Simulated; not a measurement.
# KO2Sm, r2SCAN: a self-consistent calculation at fixed positions

Program: an electronic-structure code (development build), plane waves with its own PAW datasets. The cell is a known structure type with other elements put in, at an estimated volume. It was generated, and needn't be a real material.

## Input

Lengths are in Å, energies in eV and positions fractional. Keys for the starting density, mixing and convergence are left out.

```yaml
crystal:
  lattice:
    - [1.829449, 3.168695, 0.0]
    - [-1.829449, 3.168695, 0.0]
    - [0.0, -2.11246, 6.248944]
  atoms:
    - { symbol: K, position: [0.0, 0.0, 0.0] }
    - { symbol: O, position: [0.23, 0.23, 0.69] }
    - { symbol: O, position: [0.77, 0.77, 0.31] }
    - { symbol: Sm, position: [0.5, 0.5, 0.5] }
kpoints:
  mp_grid: { grid: [6, 6, 3], shift: [0.5, 0.5, 0.5] }
magnetization:
  spin_polarized: false
scf:
  occupations: { method: fermi_dirac }
  lower_state_search: standard
hamiltonian:
  pseudopotentials: { kind: paw }
  xc: r2scan
basis:
  ecutwfc: 500
```

## Result

- Free energy: -10938.6161 eV per cell, -2734.6540 eV per atom (its zero depends on the PAW datasets)
- Energy extrapolated to zero smearing: -10938.4895 eV per cell
- Valence electrons: 37
- k-points at the start of the run: 54 (the crystal's symmetry wasn't imposed)
- Spin: not polarised

Electrons near each atom are the smooth valence density's integral over a sphere (radii in Å: K 1.40, O 0.95, Sm 1.40). The spheres may overlap, only waves up to 11 Å⁻¹ are summed, and the values aren't ionic charges.

| Atom | Electrons |
|---|---|
| K 1 | 7.87 |
| O 2 | 5.64 |
| O 3 | 5.64 |
| Sm 4 | 13.65 |

Long-wave Fourier components of the smooth valence density, as its integral over the cell times exp(-iG·r), in electrons:

| h k l | d, Å | Re | Im |
|---|---|---|---|
| 0 0 1 | 6.249 | -10.1 | 0.00 |
| 0 0 2 | 3.124 | 7.32 | 0.00 |
| 0 1 0 | 3.124 | -2.51 | 0.00 |
| 1 0 0 | 3.124 | -2.51 | 0.00 |
| 1 1 -1 | 3.124 | -2.51 | 0.00 |
| 0 1 -1 | 3.002 | 4.78 | 0.00 |
| 1 0 -1 | 3.002 | 4.78 | 0.00 |
| 1 1 0 | 3.002 | 4.78 | 0.00 |
| 0 1 1 | 2.625 | 19.3 | 0.00 |
| 1 0 1 | 2.625 | 19.3 | 0.00 |
| 1 1 -2 | 2.625 | 19.3 | 0.00 |
| 0 1 -2 | 2.420 | 1.64 | 0.00 |
| 1 0 -2 | 2.420 | 1.64 | 0.00 |
| 1 1 1 | 2.420 | 1.64 | 0.00 |

This state isn't known to be the ground state.
